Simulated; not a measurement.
# Dy4Ge4Al2, a composed functional: a self-consistent calculation at fixed positions

Program: an electronic-structure code (development build), plane waves with its own PAW datasets. The cell matches entry 2208444 of the Crystallography Open Database, at 1.035 times its volume per atom.

## Input

Lengths are in Å, energies in eV and positions fractional. Keys for the starting density, mixing and convergence are left out.

```yaml
crystal:
  lattice:
    - [7.099819, 0.0, 0.0]
    - [0.0, 7.099819, 0.0]
    - [0.0, 0.0, 4.340408]
  atoms:
    - { symbol: Dy, position: [0.17662, 0.67662, 0.5] }
    - { symbol: Dy, position: [0.32338, 0.17662, 0.5] }
    - { symbol: Dy, position: [0.82338, 0.32338, 0.5] }
    - { symbol: Dy, position: [0.67662, 0.82338, 0.5] }
    - { symbol: Ge, position: [0.6275, 0.1275, 0.0] }
    - { symbol: Ge, position: [0.8725, 0.6275, 0.0] }
    - { symbol: Ge, position: [0.3725, 0.8725, 0.0] }
    - { symbol: Ge, position: [0.1275, 0.3725, 0.0] }
    - { symbol: Al, position: [0.0, 0.0, 0.0] }
    - { symbol: Al, position: [0.5, 0.5, 0.0] }
kpoints:
  mp_grid: { grid: [3, 3, 4], shift: [0.0, 0.0, 0.0] }
magnetization:
  spin_polarized: false
scf:
  occupations: { method: fermi_dirac, width: 0.102 }
  lower_state_search: "off"
hamiltonian:
  pseudopotentials: { kind: paw }
  xc: { exchange: { b88: 0.16, rpw86: 0.84 }, correlation: pbesol }
basis:
  ecutwfc: 420
```

## Result

- Free energy: -61118.3029 eV per cell, -6111.8303 eV per atom (its zero depends on the PAW datasets)
- Energy extrapolated to zero smearing: -61116.8498 eV per cell
- Valence electrons: 142
- k-points at the start of the run: 9
- Spin: not polarised

Electrons near each atom are the smooth valence density's integral over a sphere (radii in Å: Dy 1.40, Ge 1.40, Al 1.40). The spheres may overlap, only waves up to 11 Å⁻¹ are summed, and the values aren't ionic charges.

| Atom | Electrons |
|---|---|
| Dy 1 | 17.95 |
| Dy 2 | 17.95 |
| Dy 3 | 17.95 |
| Dy 4 | 17.95 |
| Ge 5 | 13.13 |
| Ge 6 | 13.13 |
| Ge 7 | 13.13 |
| Ge 8 | 13.13 |
| Al 9 | 1.88 |
| Al 10 | 1.88 |

Long-wave Fourier components of the smooth valence density, as the integral over the cell of the density times exp(-iG·r), in electrons:

| h k l | d, Å | Re | Im |
|---|---|---|---|
| 1 1 0 | 5.020 | -33.0 | 0.00 |
| 1 -1 0 | 5.020 | -33.0 | 0.00 |
| 0 0 1 | 4.340 | -13.7 | 0.00 |
| 0 2 0 | 3.550 | -33.6 | 0.00 |
| 2 0 0 | 3.550 | -33.6 | 0.00 |
| 1 1 1 | 3.283 | -7.71 | 0.00 |
| 1 1 -1 | 3.283 | -7.71 | 0.00 |
| 1 -1 1 | 3.283 | -7.71 | 0.00 |
| 1 -1 -1 | 3.283 | -7.71 | 0.00 |
| 1 2 0 | 3.175 | -8.56 | 0.00 |
| 1 -2 0 | 3.175 | 8.56 | 0.00 |
| 2 1 0 | 3.175 | 8.56 | 0.00 |
| 2 -1 0 | 3.175 | -8.56 | 0.00 |
| 0 2 1 | 2.748 | 28.0 | 0.00 |

This state isn't known to be the ground state. Spin polarisation was switched off, and a magnetic state may lie much lower.
